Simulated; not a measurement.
# LaCsNb2O7, a composed functional: a self-consistent calculation at fixed positions

Program: an electronic-structure code (development build), plane waves with its own PAW datasets. The cell is strained, with displaced atoms. It was generated, and needn't be a real material.

## Input

Lengths are in Å, energies in eV and positions fractional. Keys for the starting density, mixing and convergence are left out.

```yaml
crystal:
  lattice:
    - [3.981147, -0.017916, -0.020352]
    - [-0.017916, 4.016243, 0.000489]
    - [-0.058119, 0.001395, 11.405801]
  atoms:
    - { symbol: La, position: [0.995053, 0.979996, 0.9753] }
    - { symbol: Cs, position: [0.020541, 0.040079, 0.497826] }
    - { symbol: Nb, position: [0.510527, 0.514944, 0.210702] }
    - { symbol: Nb, position: [0.484808, 0.542879, 0.789409] }
    - { symbol: O, position: [0.011218, 0.490336, 0.149356] }
    - { symbol: O, position: [0.446939, 0.000876, 0.165766] }
    - { symbol: O, position: [0.048715, 0.513245, 0.83824] }
    - { symbol: O, position: [0.461704, 0.994257, 0.823964] }
    - { symbol: O, position: [0.463646, 0.515361, 0.368821] }
    - { symbol: O, position: [0.461166, 0.53839, 0.632804] }
    - { symbol: O, position: [0.438116, 0.519611, 0.002379] }
kpoints:
  mp_grid: { grid: [5, 5, 2], shift: [0.0, 0.0, 0.0] }
magnetization:
  spin_polarized: false
scf:
  occupations: { method: fermi_dirac }
  lower_state_search: "off"
hamiltonian:
  pseudopotentials: { kind: paw }
  xc:
    exchange: { pbe: { weight: 1.0, kappa: 0.749, mu: 0.1067 } }
    correlation: lyp
basis:
  ecutwfc: 420
```

## Result

- Free energy: -24550.2299 eV per cell, -2231.8391 eV per atom (its zero depends on the PAW datasets)
- Energy extrapolated to zero smearing: -24550.2273 eV per cell
- Valence electrons: 88
- k-points at the start of the run: 26
- Spin: not polarised

Electrons near each atom are the smooth valence density's integral over a sphere (radii in Å: La 1.40, Cs 1.40, Nb 1.40, O 0.95). The spheres may overlap, only waves up to 11 Å⁻¹ are summed, and the values aren't ionic charges.

| Atom | Electrons |
|---|---|
| La 1 | 8.10 |
| Cs 2 | 6.68 |
| Nb 3 | 11.69 |
| Nb 4 | 12.36 |
| O 5 | 5.64 |
| O 6 | 5.65 |
| O 7 | 5.80 |
| O 8 | 5.77 |
| O 9 | 5.66 |
| O 10 | 5.68 |
| O 11 | 5.59 |

Long-wave Fourier components of the smooth valence density, as the integral over the cell of the density times exp(-iG·r), in electrons:

| h k l | d, Å | Re | Im |
|---|---|---|---|
| 0 0 1 | 11.405 | 17.9 | 1.75 |
| 0 0 2 | 5.703 | -9.81 | 1.63 |
| 0 1 0 | 4.016 | -21.7 | 5.36 |
| 1 0 0 | 3.981 | -21.2 | -10.0 |
| 0 0 3 | 3.802 | -17.1 | -0.12 |
| 0 1 1 | 3.788 | -4.71 | 3.18 |
| 0 1 -1 | 3.788 | 0.99 | 1.05 |
| 1 0 -1 | 3.771 | -1.93 | -2.63 |
| 1 0 1 | 3.747 | 1.99 | -1.50 |
| 0 1 2 | 3.284 | 13.8 | -0.86 |
| 0 1 -2 | 3.283 | 15.5 | -3.89 |
| 1 0 -2 | 3.280 | 17.5 | -0.79 |
| 1 0 2 | 3.249 | 19.2 | 1.78 |
| 0 0 4 | 2.851 | -1.33 | 0.83 |

This state isn't known to be the ground state.
